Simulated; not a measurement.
# H, r2SCAN: a self-consistent calculation at fixed positions

Program: an electronic-structure code (development build), plane waves with its own PAW datasets. The cell is a known structure type with other elements put in, at an estimated volume. It was generated, and needn't be a real material.

## Input

Lengths are in Å, energies in eV and positions fractional. Keys for the starting density, mixing and convergence are left out.

```yaml
crystal:
  lattice:
    - [0.0, 1.516427, 1.516427]
    - [1.516427, 0.0, 1.516427]
    - [1.516427, 1.516427, 0.0]
  atoms:
    - { symbol: H, position: [0.0, 0.0, 0.0] }
kpoints:
  mp_grid: { grid: [10, 10, 10], shift: [0.0, 0.0, 0.0] }
magnetization:
  spin_polarized: false
scf:
  occupations: { method: fermi_dirac }
  lower_state_search: "off"
hamiltonian:
  pseudopotentials: { kind: paw }
  xc: r2scan
basis:
  ecutwfc: 500
```

## Result

- Free energy: -14.0498 eV per cell, -14.0498 eV per atom (its zero depends on the PAW datasets)
- Energy extrapolated to zero smearing: -14.0458 eV per cell
- Valence electrons: 1
- k-points at the start of the run: 47
- Spin: not polarised

Electrons near each atom are the smooth valence density's integral over a sphere (radii in Å: H 0.66). The spheres may overlap, only waves up to 11 Å⁻¹ are summed, and the values aren't ionic charges.

| Atom | Electrons |
|---|---|
| H 1 | 0.40 |

Long-wave Fourier components of the smooth valence density, as its integral over the cell times exp(-iG·r), in electrons:

| h k l | d, Å | Re | Im |
|---|---|---|---|
| 0 0 1 | 1.751 | 0.21 | 0.00 |
| 0 1 0 | 1.751 | 0.21 | 0.00 |
| 1 0 0 | 1.751 | 0.21 | 0.00 |
| 1 1 1 | 1.751 | 0.21 | 0.00 |
| 0 1 1 | 1.516 | 0.15 | 0.00 |
| 1 0 1 | 1.516 | 0.15 | 0.00 |
| 1 1 0 | 1.516 | 0.15 | 0.00 |
| 0 1 -1 | 1.072 | 0.06 | 0.00 |
| 1 0 -1 | 1.072 | 0.06 | 0.00 |
| 1 1 2 | 1.072 | 0.06 | 0.00 |
| 1 2 1 | 1.072 | 0.06 | 0.00 |
| 1 -1 0 | 1.072 | 0.06 | 0.00 |
| 2 1 1 | 1.072 | 0.06 | 0.00 |
| 0 1 2 | 0.914 | 0.04 | 0.00 |

This state isn't known to be the ground state.
